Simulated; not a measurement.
# NbO3Ba, PBE +U: a self-consistent calculation at fixed positions

Program: an electronic-structure code (development build), plane waves with its own PAW datasets. The cell is a known structure type with other elements put in, at an estimated volume. It was generated, and needn't be a real material.

## Input

Lengths are in Å, energies in eV and positions fractional. Keys for the starting density, mixing and convergence are left out.

```yaml
crystal:
  lattice:
    - [4.17662529, 0.0, 0.0]
    - [0.0, 4.17662529, 0.0]
    - [0.0, 0.0, 4.17662529]
  atoms:
    - { symbol: Nb, position: [0.0, 0.0, 0.0], spin: 1.0 }
    - { symbol: O, position: [0.5, 0.0, 0.0] }
    - { symbol: O, position: [0.0, 0.5, 0.0] }
    - { symbol: O, position: [0.0, 0.0, 0.5] }
    - { symbol: Ba, position: [0.5, 0.5, 0.5] }
kpoints:
  mp_grid: { grid: [4, 4, 4], shift: [0.0, 0.0, 0.0] }
magnetization:
  spin_polarized: true
scf:
  occupations: { method: fermi_dirac }
hamiltonian:
  pseudopotentials: { kind: paw }
  xc: pbe
  hubbard:
    projectors: all-electron-ortho-atomic
    sites: [{ species: Nb, l: d, u_eff: 2.64 }]
basis:
  ecutwfc: 420
```

## Result

- Free energy: -12207.9032 eV per cell, -2441.5806 eV per atom (its zero depends on the PAW datasets)
- Energy extrapolated to zero smearing: -12207.8835 eV per cell
- Valence electrons: 41
- k-points at the start of the run: 10
- Spin: collinear
- Total spin moment of the cell: about 0.9 μB

Electrons near each atom are the smooth valence density's integral over a sphere (radii in Å: Nb 1.40, O 0.95, Ba 1.40). The spheres may overlap, only waves up to 11 Å⁻¹ are summed, and the values aren't ionic charges. The spin moments are the program's own, from other spheres that don't overlap.

| Atom | Electrons | Spin moment, μB |
|---|---|---|
| Nb 1 | 11.57 | 0.52 |
| O 2 | 5.70 | -0.03 |
| O 3 | 5.70 | -0.03 |
| O 4 | 5.70 | -0.03 |
| Ba 5 | 7.38 | 0.01 |

Eigenvalues of the Hubbard occupation matrices (spin up; spin down):

- Nb 1 4d: 0.31 0.31 0.54 0.54 0.54; 0.20 0.20 0.20 0.30 0.30

Long-wave Fourier components of the smooth valence density, as its integral over the cell times exp(-iG·r), in electrons:

| h k l | d, Å | Re | Im |
|---|---|---|---|
| 0 0 1 | 4.177 | 8.61 | 0.00 |
| 0 1 0 | 4.177 | 8.61 | 0.00 |
| 1 0 0 | 4.177 | 8.61 | 0.00 |
| 0 1 1 | 2.953 | 5.39 | 0.00 |
| 0 1 -1 | 2.953 | 5.39 | 0.00 |
| 1 0 1 | 2.953 | 5.39 | 0.00 |
| 1 0 -1 | 2.953 | 5.39 | 0.00 |
| 1 1 0 | 2.953 | 5.39 | 0.00 |
| 1 -1 0 | 2.953 | 5.39 | 0.00 |
| 1 1 1 | 2.411 | -8.34 | 0.00 |
| 1 1 -1 | 2.411 | -8.34 | 0.00 |
| 1 -1 1 | 2.411 | -8.34 | 0.00 |
| 1 -1 -1 | 2.411 | -8.34 | 0.00 |
| 0 0 2 | 2.088 | 14.8 | 0.00 |

This state isn't known to be the ground state.
